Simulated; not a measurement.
# Ni4H2, LDA: a self-consistent calculation at fixed positions

Program: an electronic-structure code (development build), plane waves with its own PAW datasets. The cell is strained, with displaced atoms. It was generated, and needn't be a real material.

## Input

Lengths are in Å, energies in eV and positions fractional. Keys for the starting density, mixing and convergence are left out.

```yaml
crystal:
  lattice:
    - [3.992372, 2.31681, 0.062937]
    - [-1.308026, 2.27738, -0.00088]
    - [0.05201, 0.028371, 4.324536]
  atoms:
    - { symbol: Ni, position: [0.159551, 0.497642, 0.253578], spin: 2.0 }
    - { symbol: Ni, position: [0.663649, 0.985834, 0.260663], spin: -2.0 }
    - { symbol: Ni, position: [0.342284, 0.002159, 0.786809], spin: 2.0 }
    - { symbol: Ni, position: [0.840894, 0.469144, 0.793373], spin: -2.0 }
    - { symbol: H, position: [0.994157, 0.99844, 0.011301], spin: 0.0 }
    - { symbol: H, position: [0.503972, 0.531911, 0.026553], spin: 0.0 }
kpoints:
  mp_grid: { grid: [4, 7, 4], shift: [0.5, 0.0, 0.5] }
magnetization:
  spin_polarized: true
  magnetic_field: -31.56
scf:
  occupations: { method: fermi_dirac }
hamiltonian:
  pseudopotentials: { kind: paw }
  xc: lda
basis:
  ecutwfc: 420
```

## Result

- Free energy: -23124.2856 eV per cell, -3854.0476 eV per atom (its zero depends on the PAW datasets)
- Energy extrapolated to zero smearing: -23124.1572 eV per cell
- Valence electrons: 74
- k-points at the start of the run: 56
- Spin: collinear
- Total spin moment of the cell: about -0.5 μB

Electrons near each atom are the smooth valence density's integral over a sphere (radii in Å: Ni 1.38, H 0.66). The spheres may overlap, only waves up to 11 Å⁻¹ are summed, and the values aren't ionic charges. The spin moments are the program's own, from other spheres that don't overlap.

| Atom | Electrons | Spin moment, μB |
|---|---|---|
| Ni 1 | 17.77 | -0.15 |
| Ni 2 | 17.81 | -0.12 |
| Ni 3 | 17.79 | -0.13 |
| Ni 4 | 17.84 | -0.10 |
| H 5 | 0.70 | 0.00 |
| H 6 | 0.69 | 0.00 |

Long-wave Fourier components of the smooth valence density, as its integral over the cell times exp(-iG·r), in electrons:

| h k l | d, Å | Re | Im |
|---|---|---|---|
| 1 0 0 | 4.615 | 0.23 | 0.34 |
| 0 0 1 | 4.323 | 7.88 | -1.13 |
| 1 0 1 | 3.199 | 0.83 | -0.44 |
| 1 0 -1 | 3.113 | 0.37 | 0.42 |
| 0 1 0 | 2.626 | 0.20 | -1.56 |
| 2 0 0 | 2.307 | -18.9 | 0.42 |
| 1 1 0 | 2.287 | -23.1 | -1.45 |
| 1 -1 0 | 2.278 | -24.4 | 2.24 |
| 0 1 -1 | 2.245 | -4.04 | -1.04 |
| 0 1 1 | 2.244 | 2.25 | -0.17 |
| 0 0 2 | 2.162 | -40.7 | 12.5 |
| 2 0 1 | 2.059 | -39.1 | 6.69 |
| 1 1 1 | 2.032 | 34.2 | -3.04 |
| 1 -1 1 | 2.027 | 32.4 | -7.33 |

This state isn't known to be the ground state.
